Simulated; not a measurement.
# BiAgFe2Br6, r2SCAN: a self-consistent calculation at fixed positions

Program: an electronic-structure code (development build), plane waves with its own PAW datasets. The cell is a known structure type with other elements put in, at an estimated volume. It was generated, and needn't be a real material.

## Input

Lengths are in Å, energies in eV and positions fractional. Keys for the starting density, mixing and convergence are left out.

```yaml
crystal:
  lattice:
    - [0.0, 5.188687, 5.188687]
    - [5.188687, 0.0, 5.188687]
    - [5.188687, 5.188687, 0.0]
  atoms:
    - { symbol: Bi, position: [0.0, 0.0, 0.0] }
    - { symbol: Ag, position: [0.5, 0.5, 0.5] }
    - { symbol: Fe, position: [0.75, 0.75, 0.75] }
    - { symbol: Fe, position: [0.25, 0.25, 0.25] }
    - { symbol: Br, position: [0.7522, 0.7522, 0.2478] }
    - { symbol: Br, position: [0.2478, 0.2478, 0.7522] }
    - { symbol: Br, position: [0.2478, 0.7522, 0.7522] }
    - { symbol: Br, position: [0.7522, 0.2478, 0.2478] }
    - { symbol: Br, position: [0.7522, 0.2478, 0.7522] }
    - { symbol: Br, position: [0.2478, 0.7522, 0.2478] }
kpoints:
  mp_grid: { grid: [3, 3, 3], shift: [0.0, 0.0, 0.0] }
magnetization:
  spin_polarized: false
scf:
  occupations: { method: fermi_dirac }
  lower_state_search: "off"
hamiltonian:
  pseudopotentials: { kind: paw }
  xc: r2scan
basis:
  ecutwfc: 500
```

## Result

- Free energy: -45734.1347 eV per cell, -4573.4135 eV per atom (its zero depends on the PAW datasets)
- Energy extrapolated to zero smearing: -45733.9079 eV per cell
- Valence electrons: 108
- k-points at the start of the run: 4
- Spin: not polarised

Electrons near each atom are the smooth valence density's integral over a sphere (radii in Å: Bi 1.40, Ag 1.40, Fe 1.40, Br 1.40). The spheres may overlap, only waves up to 11 Å⁻¹ are summed, and the values aren't ionic charges.

| Atom | Electrons |
|---|---|
| Bi 1 | 13.03 |
| Ag 2 | 18.16 |
| Fe 3 | 14.66 |
| Fe 4 | 14.66 |
| Br 5 | 6.21 |
| Br 6 | 6.21 |
| Br 7 | 6.21 |
| Br 8 | 6.21 |
| Br 9 | 6.21 |
| Br 10 | 6.21 |

Long-wave Fourier components of the smooth valence density, as its integral over the cell times exp(-iG·r), in electrons:

| h k l | d, Å | Re | Im |
|---|---|---|---|
| 0 1 0 | 5.991 | -4.16 | 0.00 |
| 1 0 0 | 5.991 | -4.16 | 0.00 |
| 1 1 1 | 5.991 | -4.16 | 0.00 |
| 0 0 1 | 5.991 | -4.16 | 0.00 |
| 0 1 1 | 5.189 | 10.6 | 0.00 |
| 1 0 1 | 5.189 | 10.6 | 0.00 |
| 1 1 0 | 5.189 | 10.6 | 0.00 |
| 1 -1 0 | 3.669 | 40.8 | 0.00 |
| 1 2 1 | 3.669 | 40.8 | 0.00 |
| 2 1 1 | 3.669 | 40.8 | 0.00 |
| 0 1 -1 | 3.669 | 40.8 | 0.00 |
| 1 0 -1 | 3.669 | 40.8 | 0.00 |
| 1 1 2 | 3.669 | 40.8 | 0.00 |
| 0 2 1 | 3.129 | -4.94 | 0.00 |

This state isn't known to be the ground state.
